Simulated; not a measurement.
# Br6Au2Rb2, PBE: a self-consistent calculation at fixed positions

Program: an electronic-structure code (development build), plane waves with its own PAW datasets. The cell is strained, with displaced atoms. It was generated, and needn't be a real material.

## Input

Lengths are in Å, energies in eV and positions fractional. Keys for the starting density, mixing and convergence are left out.

```yaml
crystal:
  lattice:
    - [0.027406, 7.265921, 0.281117]
    - [3.062747, -3.407606, 5.403189]
    - [5.545897, 3.439844, -5.595342]
  atoms:
    - { symbol: Br, position: [0.306353, 0.240002, 0.632888] }
    - { symbol: Br, position: [0.688819, 0.797896, 0.394414] }
    - { symbol: Au, position: [0.975139, 0.004667, 0.009726] }
    - { symbol: Rb, position: [0.7809, 0.268081, 0.744777] }
    - { symbol: Rb, position: [0.22521, 0.699606, 0.247218] }
    - { symbol: Au, position: [0.51921, 0.502912, 0.486701] }
    - { symbol: Br, position: [0.290954, 0.22533, 0.139982] }
    - { symbol: Br, position: [0.199578, 0.742359, 0.835331] }
    - { symbol: Br, position: [0.736426, 0.751196, 0.836018] }
    - { symbol: Br, position: [0.828136, 0.241794, 0.162706] }
kpoints:
  mp_grid: { grid: [3, 3, 3], shift: [0.0, 0.0, 0.0] }
magnetization:
  spin_polarized: false
scf:
  occupations: { method: fermi_dirac, width: 0.02 }
  lower_state_search: "off"
hamiltonian:
  pseudopotentials: { kind: paw }
  xc: pbe
basis:
  ecutwfc: 420
```

## Result

- Free energy: -49538.7690 eV per cell, -4953.8769 eV per atom (its zero depends on the PAW datasets)
- Energy extrapolated to zero smearing: -49538.7690 eV per cell
- Valence electrons: 98
- k-points at the start of the run: 14
- Spin: not polarised

Electrons near each atom are the smooth valence density's integral over a sphere (radii in Å: Br 1.40, Au 1.40, Rb 1.40). The spheres may overlap, only waves up to 11 Å⁻¹ are summed, and the values aren't ionic charges.

| Atom | Electrons |
|---|---|
| Br 1 | 6.23 |
| Br 2 | 6.38 |
| Au 3 | 18.23 |
| Rb 4 | 7.44 |
| Rb 5 | 7.44 |
| Au 6 | 18.11 |
| Br 7 | 6.08 |
| Br 8 | 6.03 |
| Br 9 | 6.18 |
| Br 10 | 6.55 |

Long-wave Fourier components of the smooth valence density, as its integral over the cell times exp(-iG·r), in electrons:

| h k l | d, Å | Re | Im |
|---|---|---|---|
| 0 0 1 | 7.618 | 4.24 | -1.13 |
| 1 0 0 | 6.311 | 0.65 | 4.20 |
| 0 1 0 | 6.055 | -0.12 | -0.63 |
| 1 -1 1 | 5.883 | -0.16 | 1.92 |
| 0 1 -1 | 5.598 | 29.1 | -1.46 |
| 1 0 1 | 5.547 | 29.7 | -0.61 |
| 1 -1 0 | 5.414 | 28.1 | 3.83 |
| 1 0 -1 | 4.378 | 38.3 | -1.27 |
| 0 1 1 | 4.184 | 30.4 | -1.32 |
| 1 -1 2 | 4.147 | 38.1 | 0.38 |
| 0 0 2 | 3.809 | 10.8 | -0.44 |
| 1 1 0 | 3.762 | 28.3 | 1.30 |
| 0 1 -2 | 3.753 | 24.6 | 4.10 |
| 1 -1 -1 | 3.681 | -8.72 | 3.83 |

This state isn't known to be the ground state.
